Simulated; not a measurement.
# HoSi2Pt2, r2SCAN: a self-consistent calculation at fixed positions

Program: an electronic-structure code (development build), plane waves with its own PAW datasets. The cell is strained, with displaced atoms. It was generated, and needn't be a real material.

## Input

Lengths are in Å, energies in eV and positions fractional. Keys for the starting density, mixing and convergence are left out.

```yaml
crystal:
  lattice:
    - [-0.01059, 4.231371, -0.046841]
    - [4.007719, -0.01059, 0.038859]
    - [1.952507, 2.165909, -4.953814]
  atoms:
    - { symbol: Ho, position: [0.054095, 0.991238, 0.987749] }
    - { symbol: Si, position: [0.430754, 0.403915, 0.182894] }
    - { symbol: Si, position: [0.547839, 0.604631, 0.78086] }
    - { symbol: Pt, position: [0.717127, 0.297695, 0.505345] }
    - { symbol: Pt, position: [0.341951, 0.733601, 0.4513] }
kpoints:
  mp_grid: { grid: [5, 5, 4], shift: [0.0, 0.5, 0.0] }
magnetization:
  spin_polarized: false
scf:
  occupations: { method: fermi_dirac }
  lower_state_search: standard
hamiltonian:
  pseudopotentials: { kind: paw }
  xc: r2scan
basis:
  ecutwfc: 500
```

## Result

- Free energy: -37682.2886 eV per cell, -7536.4577 eV per atom (its zero depends on the PAW datasets)
- Energy extrapolated to zero smearing: -37682.0970 eV per cell
- Valence electrons: 65
- k-points at the start of the run: 51
- Spin: not polarised

Electrons near each atom are the smooth valence density's integral over a sphere (radii in Å: Ho 1.40, Si 1.40, Pt 1.40). The spheres may overlap, only waves up to 11 Å⁻¹ are summed, and the values aren't ionic charges.

| Atom | Electrons |
|---|---|
| Ho 1 | 18.98 |
| Si 2 | 4.11 |
| Si 3 | 4.35 |
| Pt 4 | 17.40 |
| Pt 5 | 17.46 |

Long-wave Fourier components of the smooth valence density, as its integral over the cell times exp(-iG·r), in electrons:

| h k l | d, Å | Re | Im |
|---|---|---|---|
| 0 0 1 | 4.948 | -10.0 | -2.44 |
| 1 0 1 | 3.922 | 18.7 | -4.89 |
| 1 0 0 | 3.859 | 1.32 | -3.64 |
| 0 1 0 | 3.739 | 7.35 | 1.45 |
| 0 1 1 | 3.690 | 21.7 | 2.13 |
| 1 -1 0 | 2.916 | -3.30 | -3.39 |
| 1 1 1 | 2.902 | -6.05 | 0.71 |
| 1 0 2 | 2.630 | 11.8 | -2.18 |
| 1 0 -1 | 2.574 | 20.3 | -8.01 |
| 0 1 -1 | 2.571 | 12.8 | -0.42 |
| 1 -1 1 | 2.545 | 28.1 | -2.91 |
| 0 1 2 | 2.523 | 2.60 | 0.89 |
| 1 1 2 | 2.505 | 29.4 | -1.74 |
| 1 1 0 | 2.502 | 28.7 | -8.18 |

This state isn't known to be the ground state.
